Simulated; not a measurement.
# FCd, PBE with spin-orbit coupling: a self-consistent calculation at fixed positions

Program: an electronic-structure code (development build), plane waves with its own PAW datasets. The cell is a known structure type with other elements put in, then strained and with its atoms displaced. It was generated, and needn't be a real material.

## Input

Lengths are in Å, energies in eV and positions fractional. Keys for the starting density, mixing and convergence are left out.

```yaml
crystal:
  lattice:
    - [0.140675, 2.683265, 2.60915]
    - [2.799583, 0.002837, 2.746989]
    - [2.73601, 2.75753, 0.066409]
  atoms:
    - { symbol: F, position: [0.504822, 0.49938, 0.497606] }
    - { symbol: Cd, position: [0.01199, 0.980927, 0.021192] }
kpoints:
  mp_grid: { grid: [6, 6, 6], shift: [0.0, 0.5, 0.0] }
magnetization:
  noncollinear: true
  spin_orbit: true
scf:
  occupations: { method: fermi_dirac, width: 0.0255 }
hamiltonian:
  pseudopotentials: { kind: paw_fr }
  xc: pbe
basis:
  ecutwfc: 420
```

## Result

- Free energy: -9065.1583 eV per cell, -4532.5792 eV per atom (its zero depends on the PAW datasets)
- Energy extrapolated to zero smearing: -9065.1573 eV per cell
- Valence electrons: 27
- k-points at the start of the run: 108
- Spin: spinor wavefunctions, with every site's spin moment under 0.01 μB

Electrons near each atom are the smooth valence density's integral over a sphere (radii in Å: F 0.96, Cd 1.40). The spheres may overlap, only waves up to 11 Å⁻¹ are summed, and the values aren't ionic charges.

| Atom | Electrons |
|---|---|
| F 1 | 6.60 |
| Cd 2 | 18.41 |

Long-wave Fourier components of the smooth valence density, as its integral over the cell times exp(-iG·r), in electrons:

| h k l | d, Å | Re | Im |
|---|---|---|---|
| 1 1 1 | 3.181 | 8.23 | -1.17 |
| 0 1 0 | 3.179 | 8.17 | 1.64 |
| 0 0 1 | 3.076 | 7.97 | -1.89 |
| 1 0 0 | 2.965 | 7.85 | -0.84 |
| 1 0 1 | 2.717 | 17.4 | -2.67 |
| 0 1 1 | 2.691 | 17.6 | -0.07 |
| 1 1 0 | 2.638 | 17.3 | 0.41 |
| 1 2 1 | 1.961 | 12.9 | 0.26 |
| 1 1 2 | 1.941 | 12.6 | -1.96 |
| 0 1 -1 | 1.920 | 12.3 | 2.17 |
| 1 -1 0 | 1.884 | 12.1 | -1.80 |
| 2 1 1 | 1.867 | 12.0 | -1.54 |
| 1 0 -1 | 1.815 | 11.7 | 0.31 |
| 1 2 2 | 1.666 | 4.04 | -0.75 |

This state isn't known to be the ground state.
